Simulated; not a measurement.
# CuO6CoSr2, a composed functional: a self-consistent calculation at fixed positions

Program: an electronic-structure code (development build), plane waves with its own PAW datasets. The cell is a known structure type with other elements put in, at an estimated volume. It was generated, and needn't be a real material.

## Input

Lengths are in Å, energies in eV and positions fractional. Keys for the starting density, mixing and convergence are left out.

```yaml
crystal:
  lattice:
    - [0.0, 3.99253472, 3.99253472]
    - [3.99253472, 0.0, 3.99253472]
    - [3.99253472, 3.99253472, 0.0]
  atoms:
    - { symbol: Cu, position: [0.0, 0.0, 0.0] }
    - { symbol: O, position: [0.75, 0.25, 0.25] }
    - { symbol: O, position: [0.25, 0.75, 0.25] }
    - { symbol: O, position: [0.25, 0.75, 0.75] }
    - { symbol: O, position: [0.75, 0.25, 0.75] }
    - { symbol: O, position: [0.25, 0.25, 0.75] }
    - { symbol: O, position: [0.75, 0.75, 0.25] }
    - { symbol: Co, position: [0.5, 0.5, 0.5] }
    - { symbol: Sr, position: [0.25, 0.25, 0.25] }
    - { symbol: Sr, position: [0.75, 0.75, 0.75] }
kpoints:
  mp_grid: { grid: [4, 4, 4], shift: [0.0, 0.0, 0.0] }
magnetization:
  spin_polarized: false
scf:
  occupations: { method: fermi_dirac }
  lower_state_search: "off"
hamiltonian:
  pseudopotentials: { kind: paw }
  xc: { exchange: pbe, correlation: pbe }
basis:
  ecutwfc: 420
```

## Result

- Free energy: -22243.7664 eV per cell, -2224.3766 eV per atom (its zero depends on the PAW datasets)
- Energy extrapolated to zero smearing: -22243.5366 eV per cell
- Valence electrons: 92
- k-points at the start of the run: 8
- Spin: not polarised

Electrons near each atom are the smooth valence density's integral over a sphere (radii in Å: Cu 1.40, O 0.95, Co 1.39, Sr 1.40). The spheres may overlap, only waves up to 11 Å⁻¹ are summed, and the values aren't ionic charges.

| Atom | Electrons |
|---|---|
| Cu 1 | 19.04 |
| O 2 | 5.54 |
| O 3 | 5.54 |
| O 4 | 5.54 |
| O 5 | 5.54 |
| O 6 | 5.54 |
| O 7 | 5.54 |
| Co 8 | 16.93 |
| Sr 9 | 7.99 |
| Sr 10 | 7.99 |

Long-wave Fourier components of the smooth valence density, as its integral over the cell times exp(-iG·r), in electrons:

| h k l | d, Å | Re | Im |
|---|---|---|---|
| 0 1 0 | 4.610 | 2.03 | 0.00 |
| 1 0 0 | 4.610 | 2.03 | 0.00 |
| 1 1 1 | 4.610 | 2.03 | 0.00 |
| 0 0 1 | 4.610 | 2.03 | 0.00 |
| 0 1 1 | 3.993 | 27.8 | 0.00 |
| 1 0 1 | 3.993 | 27.8 | 0.00 |
| 1 1 0 | 3.993 | 27.8 | 0.00 |
| 1 1 2 | 2.823 | 25.9 | 0.00 |
| 1 -1 0 | 2.823 | 25.9 | 0.00 |
| 0 1 -1 | 2.823 | 25.9 | 0.00 |
| 1 0 -1 | 2.823 | 25.9 | 0.00 |
| 1 2 1 | 2.823 | 25.9 | 0.00 |
| 2 1 1 | 2.823 | 25.9 | 0.00 |
| 0 2 1 | 2.408 | 1.93 | 0.00 |

This state isn't known to be the ground state.
